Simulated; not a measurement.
# Bi2Ag2K4, HSE06: a self-consistent calculation at fixed positions

Program: an electronic-structure code (development build), plane waves with its own PAW datasets. The cell matches entry 7209319 of the Crystallography Open Database, at 0.993 times its volume per atom.

## Input

Lengths are in Å, energies in eV and positions fractional. Keys for the starting density, mixing and convergence are left out.

```yaml
crystal:
  lattice:
    - [5.267593, 4.180154, 0.0]
    - [5.267593, -4.180154, 0.0]
    - [0.0, 0.0, -6.315125]
  atoms:
    - { symbol: Bi, position: [0.2302, 0.7698, 0.75] }
    - { symbol: Bi, position: [0.7698, 0.2302, 0.25] }
    - { symbol: Ag, position: [0.496, 0.496, 0.0] }
    - { symbol: Ag, position: [0.504, 0.504, 0.5] }
    - { symbol: K, position: [0.678, 0.976, 0.737] }
    - { symbol: K, position: [0.322, 0.024, 0.237] }
    - { symbol: K, position: [0.976, 0.678, 0.263] }
    - { symbol: K, position: [0.024, 0.322, 0.763] }
kpoints:
  mp_grid: { grid: [2, 2, 2], shift: [0, 0, 0] }
magnetization:
  spin_polarized: false
scf:
  occupations: { method: fermi_dirac, width: 0.1281 }
hamiltonian:
  pseudopotentials: { kind: paw }
  xc: hse06
basis:
  ecutwfc: 420
```

## Result

The hybrid ran on the mesh above. Its free energy and density were then corrected to a 3×3×3 mesh, by adding the change that a PBE run showed between the two meshes.

- Free energy: -46146.0255 eV per cell, -5768.2532 eV per atom (its zero depends on the PAW datasets)
- Valence electrons: 104
- k-points at the start of the run: 6
- Spin: not polarised

Electrons near each atom are the smooth valence density's integral over a sphere (radii in Å: Bi 1.40, Ag 1.40, K 1.40). The spheres may overlap, only waves up to 11 Å⁻¹ are summed, and the values aren't ionic charges.

| Atom | Electrons |
|---|---|
| Bi 1 | 12.98 |
| Bi 2 | 12.98 |
| Ag 3 | 18.06 |
| Ag 4 | 18.06 |
| K 5 | 7.84 |
| K 6 | 7.84 |
| K 7 | 7.84 |
| K 8 | 7.84 |

Long-wave Fourier components of the smooth valence density, as its integral over the cell times exp(-iG·r), in electrons:

| h k l | d, Å | Re | Im |
|---|---|---|---|
| 0 1 0 | 6.549 | -23.0 | 0.00 |
| 1 0 0 | 6.549 | -23.0 | 0.00 |
| 1 1 0 | 5.268 | 41.1 | 0.00 |
| 0 1 1 | 4.546 | -12.4 | -1.93 |
| 0 1 -1 | 4.546 | 12.4 | -1.93 |
| 1 0 1 | 4.546 | 12.4 | -1.93 |
| 1 0 -1 | 4.546 | -12.4 | -1.93 |
| 1 -1 0 | 4.180 | 2.11 | 0.00 |
| 1 1 1 | 4.045 | 0.00 | -0.18 |
| 1 1 -1 | 4.045 | 0.00 | -0.18 |
| 1 -1 1 | 3.486 | -17.0 | 0.00 |
| 1 -1 -1 | 3.486 | 17.0 | 0.00 |
| 0 2 0 | 3.274 | 13.8 | 0.00 |
| 2 0 0 | 3.274 | 13.8 | 0.00 |

This state isn't known to be the ground state.
